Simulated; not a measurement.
# YbN, r2SCAN +U with spin-orbit coupling: a self-consistent calculation at fixed positions

Program: an electronic-structure code (development build), plane waves with its own PAW datasets. The cell is a known structure type with other elements put in, at an estimated volume. It was generated, and needn't be a real material.

## Input

Lengths are in Å, energies in eV and positions fractional. Keys for the starting density, mixing and convergence are left out.

```yaml
crystal:
  lattice:
    - [0.0, 2.365047, 2.365047]
    - [2.365047, 0.0, 2.365047]
    - [2.365047, 2.365047, 0.0]
  atoms:
    - { symbol: Yb, position: [0.0, 0.0, 0.0], spin: 1, spin_axis: [-0.34926, 0.66879, -0.65631] }
    - { symbol: "N", position: [0.5, 0.5, 0.5] }
kpoints:
  mp_grid: { grid: [7, 7, 7], shift: [0.0, 0.0, 0.0] }
magnetization:
  noncollinear: true
  spin_orbit: true
scf:
  occupations: { method: fermi_dirac, width: 0.1306 }
hamiltonian:
  pseudopotentials: { kind: paw_fr }
  xc: r2scan
  hubbard:
    projectors: all-electron-ortho-atomic
    sites: [{ species: Yb, l: f, u_eff: 7.35 }]
basis:
  ecutwfc: 500
```

## Result

- Free energy: -14169.6536 eV per cell, -7084.8268 eV per atom (its zero depends on the PAW datasets)
- Energy extrapolated to zero smearing: -14169.6517 eV per cell
- Valence electrons: 29
- k-points at the start of the run: 172
- Spin: spinor wavefunctions
- Total spin moment of the cell: about (-0.3, 0.6, -0.6) μB

Electrons near each atom are the smooth valence density's integral over a sphere (radii in Å: Yb 1.40, N 1.02). The spheres may overlap, only waves up to 11 Å⁻¹ are summed, and the values aren't ionic charges. The spin moments are the program's own, under a smooth weight round each atom that overlaps its neighbours', so an atom can show some of a neighbour's spin and they needn't add up to the total.

| Atom | Electrons | Spin moment (x, y, z), μB |
|---|---|---|
| Yb 1 | 22.18 | -0.31, 0.60, -0.59 |
| N 2 | 4.96 | -0.01, 0.01, -0.01 |

Eigenvalues of the Hubbard occupation matrices (spin and orbital together):

- Yb 1 4f: 0.01 1.00 1.00 1.00 1.00 1.00 1.00 1.00 1.00 1.00 1.00 1.00 1.00 1.00

Long-wave Fourier components of the smooth valence density, as its integral over the cell times exp(-iG·r), in electrons:

| h k l | d, Å | Re | Im |
|---|---|---|---|
| 0 0 1 | 2.731 | 12.1 | 0.00 |
| 0 1 0 | 2.731 | 12.1 | 0.00 |
| 1 0 0 | 2.731 | 12.1 | 0.00 |
| 1 1 1 | 2.731 | 12.1 | 0.00 |
| 0 1 1 | 2.365 | 16.5 | 0.00 |
| 1 0 1 | 2.365 | 16.5 | 0.00 |
| 1 1 0 | 2.365 | 16.5 | 0.00 |
| 0 1 -1 | 1.672 | 10.7 | 0.00 |
| 1 0 -1 | 1.672 | 10.7 | 0.00 |
| 1 1 2 | 1.672 | 10.7 | 0.00 |
| 1 -1 0 | 1.672 | 10.7 | 0.00 |
| 1 2 1 | 1.672 | 10.7 | 0.00 |
| 2 1 1 | 1.672 | 10.7 | 0.00 |
| 0 1 2 | 1.426 | 6.35 | 0.00 |

This state isn't known to be the ground state.
